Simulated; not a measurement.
# Cd2Pd2, HSE06: a self-consistent calculation at fixed positions

Program: an electronic-structure code (development build), plane waves with its own PAW datasets. The cell is strained, with displaced atoms. It was generated, and needn't be a real material.

## Input

Lengths are in Å, energies in eV and positions fractional. Keys for the starting density, mixing and convergence are left out.

```yaml
crystal:
  lattice:
    - [5.98658, -0.03649, 0.076668]
    - [-0.018245, 3.086362, 0.00389]
    - [0.045974, 0.004666, 3.546751]
  atoms:
    - { symbol: Cd, position: [0.980024, 0.937404, 0.03535] }
    - { symbol: Cd, position: [0.523045, 0.028198, 0.052916] }
    - { symbol: Pd, position: [0.227129, 0.45772, 0.54427], spin: 1.0 }
    - { symbol: Pd, position: [0.762755, 0.3968, 0.431997], spin: 1.0 }
kpoints:
  mp_grid: { grid: [2, 4, 3], shift: [0, 0, 0] }
magnetization:
  spin_polarized: true
scf:
  occupations: { method: fermi_dirac }
hamiltonian:
  pseudopotentials: { kind: paw }
  xc: hse06
basis:
  ecutwfc: 420
```

## Result

The hybrid ran on the mesh above. Its free energy and density were then corrected to a 3×6×5 mesh, by adding the change that a PBE run showed between the two meshes.

- Free energy: -30467.1997 eV per cell, -7616.7999 eV per atom (its zero depends on the PAW datasets)
- Valence electrons: 76
- k-points at the start of the run: 14
- Spin: collinear, with every site's spin moment under 0.01 μB

Electrons near each atom are the smooth valence density's integral over a sphere (radii in Å: Cd 1.40, Pd 1.40). The spheres may overlap, only waves up to 11 Å⁻¹ are summed, and the values aren't ionic charges.

| Atom | Electrons |
|---|---|
| Cd 1 | 19.14 |
| Cd 2 | 19.04 |
| Pd 3 | 17.33 |
| Pd 4 | 17.74 |

Long-wave Fourier components of the smooth valence density, as its integral over the cell times exp(-iG·r), in electrons:

| h k l | d, Å | Re | Im |
|---|---|---|---|
| 1 0 0 | 5.985 | 3.64 | 4.91 |
| 0 0 1 | 3.546 | 3.94 | -10.0 |
| 0 1 0 | 3.086 | 5.09 | -7.57 |
| 1 0 1 | 3.086 | 7.22 | 5.59 |
| 1 0 -1 | 3.017 | -11.2 | 2.55 |
| 2 0 0 | 2.992 | 3.14 | -1.96 |
| 1 -1 0 | 2.756 | -6.38 | -1.06 |
| 1 1 0 | 2.730 | 0.52 | 11.0 |
| 0 1 1 | 2.331 | 33.7 | 4.45 |
| 0 1 -1 | 2.325 | 36.3 | 14.7 |
| 2 0 1 | 2.317 | 37.5 | -3.51 |
| 2 0 -1 | 2.258 | 34.7 | 5.10 |
| 1 -1 1 | 2.186 | -1.54 | -1.48 |
| 1 1 1 | 2.178 | -4.28 | 5.44 |

This state isn't known to be the ground state.
